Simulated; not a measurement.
# Sr4Br6, PBE: a self-consistent calculation at fixed positions

Program: an electronic-structure code (development build), plane waves with its own PAW datasets. The cell is a known structure type with other elements put in, then strained and with its atoms displaced. It was generated, and needn't be a real material.

## Input

Lengths are in Å, energies in eV and positions fractional. Keys for the starting density, mixing and convergence are left out.

```yaml
crystal:
  lattice:
    - [0.058995, 6.689895, 0.050053]
    - [6.56378, 0.058995, 0.044184]
    - [3.258597, 3.314642, -7.843843]
  atoms:
    - { symbol: Sr, position: [0.200245, 0.735837, 0.501696] }
    - { symbol: Br, position: [0.97626, 0.260666, 0.040169] }
    - { symbol: Br, position: [0.699419, 0.011378, 0.016127] }
    - { symbol: Br, position: [0.971902, 0.724114, 0.010629] }
    - { symbol: Br, position: [0.342055, 0.981052, 0.987356] }
    - { symbol: Br, position: [0.150958, 0.115055, 0.734425] }
    - { symbol: Br, position: [0.910733, 0.856412, 0.268805] }
    - { symbol: Sr, position: [0.386595, 0.371425, 0.245905] }
    - { symbol: Sr, position: [0.632598, 0.563786, 0.778058] }
    - { symbol: Sr, position: [0.710912, 0.284434, 0.481591] }
kpoints:
  mp_grid: { grid: [3, 3, 3], shift: [0.0, 0.5, 0.0] }
magnetization:
  spin_polarized: false
scf:
  occupations: { method: gaussian, width: 0.1814 }
  lower_state_search: "off"
hamiltonian:
  pseudopotentials: { kind: paw }
  xc: pbe
basis:
  ecutwfc: 420
```

## Result

- Free energy: -30876.0627 eV per cell, -3087.6063 eV per atom (its zero depends on the PAW datasets)
- Energy extrapolated to zero smearing: -30876.0022 eV per cell
- Valence electrons: 82
- k-points at the start of the run: 14
- Spin: not polarised

Electrons near each atom are the smooth valence density's integral over a sphere (radii in Å: Sr 1.40, Br 1.40). The spheres may overlap, only waves up to 11 Å⁻¹ are summed, and the values aren't ionic charges.

| Atom | Electrons |
|---|---|
| Sr 1 | 7.95 |
| Br 2 | 6.12 |
| Br 3 | 6.17 |
| Br 4 | 6.15 |
| Br 5 | 6.11 |
| Br 6 | 6.06 |
| Br 7 | 6.13 |
| Sr 8 | 7.95 |
| Sr 9 | 7.94 |
| Sr 10 | 7.95 |

Long-wave Fourier components of the smooth valence density, as its integral over the cell times exp(-iG·r), in electrons:

| h k l | d, Å | Re | Im |
|---|---|---|---|
| 0 0 1 | 7.890 | 7.84 | -3.12 |
| 1 0 0 | 6.191 | 4.02 | 1.70 |
| 1 0 1 | 6.125 | 2.87 | 0.99 |
| 0 1 0 | 6.088 | 2.84 | -1.54 |
| 0 1 1 | 6.031 | 7.68 | -0.31 |
| 1 1 1 | 4.726 | 5.52 | -3.66 |
| 1 -1 0 | 4.644 | 3.64 | -10.2 |
| 1 0 -1 | 4.165 | 3.59 | 4.29 |
| 0 1 -1 | 4.131 | 9.70 | 0.82 |
| 1 0 2 | 4.105 | 4.31 | -1.34 |
| 1 1 0 | 4.091 | 9.74 | 2.95 |
| 0 1 2 | 4.078 | 6.34 | 0.76 |
| 1 1 2 | 4.019 | 5.17 | 4.60 |
| 1 -1 -1 | 4.004 | 3.31 | 4.03 |

This state isn't known to be the ground state.
